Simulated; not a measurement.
# Se8Ag2In4, PBE: a self-consistent calculation at fixed positions

Program: an electronic-structure code (development build), plane waves with its own PAW datasets. The cell is a known structure type with other elements put in, then strained and with its atoms displaced. It was generated, and needn't be a real material.

## Input

Lengths are in Å, energies in eV and positions fractional. Keys for the starting density, mixing and convergence are left out.

```yaml
crystal:
  lattice:
    - [4.039894, 0.014926, 0.027404]
    - [-2.00702, 3.529768, -0.036164]
    - [-1.840615, 1.005957, 25.881268]
  atoms:
    - { symbol: Se, position: [0.032172, 0.894761, 0.238824] }
    - { symbol: Se, position: [0.731921, 0.28981, 0.133217] }
    - { symbol: Ag, position: [0.538072, 0.483259, 0.533172] }
    - { symbol: Se, position: [0.89052, 0.097333, 0.741134] }
    - { symbol: Se, position: [0.57654, 0.481284, 0.626739] }
    - { symbol: Se, position: [0.636409, 0.3799, 0.870654] }
    - { symbol: In, position: [0.109295, 0.893816, 0.33299] }
    - { symbol: In, position: [0.194822, 0.787664, 0.672489] }
    - { symbol: Se, position: [0.154605, 0.838851, 0.493242] }
    - { symbol: In, position: [0.914533, 0.018313, 0.836131] }
    - { symbol: In, position: [0.410054, 0.582534, 0.190649] }
    - { symbol: Se, position: [0.449839, 0.510805, 0.367032] }
    - { symbol: Se, position: [0.020117, 0.024391, 0.003546] }
    - { symbol: Ag, position: [0.670683, 0.308081, 0.02533] }
kpoints:
  mp_grid: { grid: [5, 5, 1], shift: [0.5, 0.0, 0.0] }
magnetization:
  spin_polarized: false
scf:
  occupations: { method: gaussian, width: 0.0618 }
  lower_state_search: "off"
hamiltonian:
  pseudopotentials: { kind: paw }
  xc: pbe
basis:
  ecutwfc: 420
```

## Result

- Free energy: -81326.7628 eV per cell, -5809.0545 eV per atom (its zero depends on the PAW datasets)
- Energy extrapolated to zero smearing: -81326.7577 eV per cell
- Valence electrons: 218
- k-points at the start of the run: 13
- Spin: not polarised

Electrons near each atom are the smooth valence density's integral over a sphere (radii in Å: Se 1.40, Ag 1.40, In 1.40). The spheres may overlap, only waves up to 11 Å⁻¹ are summed, and the values aren't ionic charges.

| Atom | Electrons |
|---|---|
| Se 1 | 15.24 |
| Se 2 | 14.96 |
| Ag 3 | 18.19 |
| Se 4 | 15.05 |
| Se 5 | 15.21 |
| Se 6 | 15.17 |
| In 7 | 11.70 |
| In 8 | 11.42 |
| Se 9 | 14.93 |
| In 10 | 11.67 |
| In 11 | 11.48 |
| Se 12 | 15.17 |
| Se 13 | 15.18 |
| Ag 14 | 18.25 |

Long-wave Fourier components of the smooth valence density, as its integral over the cell times exp(-iG·r), in electrons:

| h k l | d, Å | Re | Im |
|---|---|---|---|
| 0 0 1 | 25.899 | -0.90 | -1.53 |
| 0 0 2 | 12.950 | 2.07 | -13.7 |
| 0 0 3 | 8.633 | 1.35 | 5.91 |
| 0 0 4 | 6.475 | 10.1 | -12.7 |
| 0 0 5 | 5.180 | 7.53 | -4.34 |
| 0 0 6 | 4.316 | 60.1 | -45.3 |
| 0 0 7 | 3.700 | -0.78 | -9.01 |
| 0 1 0 | 3.535 | -7.30 | -9.33 |
| 0 1 1 | 3.518 | 33.9 | -36.8 |
| 1 0 0 | 3.517 | -2.24 | 18.5 |
| 1 0 -1 | 3.503 | 36.6 | 35.2 |
| 1 -1 -1 | 3.490 | -10.9 | 5.88 |
| 1 -1 0 | 3.488 | 36.9 | -42.1 |
| 0 1 -1 | 3.488 | 6.12 | -44.7 |

This state isn't known to be the ground state.
